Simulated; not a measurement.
# Pd3Ta, r2SCAN: a self-consistent calculation at fixed positions

Program: an electronic-structure code (development build), plane waves with its own PAW datasets. The cell is strained, with displaced atoms. It was generated, and needn't be a real material.

## Input

Lengths are in Å, energies in eV and positions fractional. Keys for the starting density, mixing and convergence are left out.

```yaml
crystal:
  lattice:
    - [0.007532, 3.868926, 0.001014]
    - [3.878584, 0.007532, -0.004353]
    - [1.947533, 1.937187, -3.976056]
  atoms:
    - { symbol: Pd, position: [0.766057, 0.249153, 0.514035] }
    - { symbol: Pd, position: [0.230152, 0.783576, 0.511282] }
    - { symbol: Ta, position: [0.974205, 0.014107, 0.01131] }
    - { symbol: Pd, position: [0.515404, 0.495518, 0.96548] }
kpoints:
  mp_grid: { grid: [5, 5, 5], shift: [0.5, 0.0, 0.0] }
magnetization:
  spin_polarized: false
scf:
  occupations: { method: fermi_dirac }
  lower_state_search: "off"
hamiltonian:
  pseudopotentials: { kind: paw }
  xc: r2scan
basis:
  ecutwfc: 500
```

## Result

- Free energy: -30903.0035 eV per cell, -7725.7509 eV per atom (its zero depends on the PAW datasets)
- Energy extrapolated to zero smearing: -30902.9804 eV per cell
- Valence electrons: 67
- k-points at the start of the run: 63
- Spin: not polarised

Electrons near each atom are the smooth valence density's integral over a sphere (radii in Å: Pd 1.40, Ta 1.40). The spheres may overlap, only waves up to 11 Å⁻¹ are summed, and the values aren't ionic charges.

| Atom | Electrons |
|---|---|
| Pd 1 | 17.64 |
| Pd 2 | 17.63 |
| Ta 3 | 11.15 |
| Pd 4 | 17.66 |

Long-wave Fourier components of the smooth valence density, as the integral over the cell of the density times exp(-iG·r), in electrons:

| h k l | d, Å | Re | Im |
|---|---|---|---|
| 0 0 1 | 3.974 | -5.69 | 4.60 |
| 0 1 1 | 3.489 | -7.59 | -3.90 |
| 0 1 0 | 3.483 | -2.60 | -1.37 |
| 1 0 0 | 3.479 | -2.48 | 2.51 |
| 1 0 1 | 3.478 | -8.42 | -0.62 |
| 1 1 1 | 2.744 | -4.80 | 5.28 |
| 1 -1 0 | 2.734 | -4.60 | -2.31 |
| 1 1 2 | 2.260 | 29.3 | -1.50 |
| 1 1 0 | 2.257 | 30.4 | -1.86 |
| 1 -1 -1 | 2.255 | 28.9 | 1.72 |
| 1 -1 1 | 2.250 | 29.7 | 2.14 |
| 0 1 2 | 2.190 | -2.11 | -5.09 |
| 1 0 -1 | 2.187 | -5.76 | 3.37 |
| 1 0 2 | 2.186 | -1.73 | -2.97 |

This state isn't known to be the ground state.
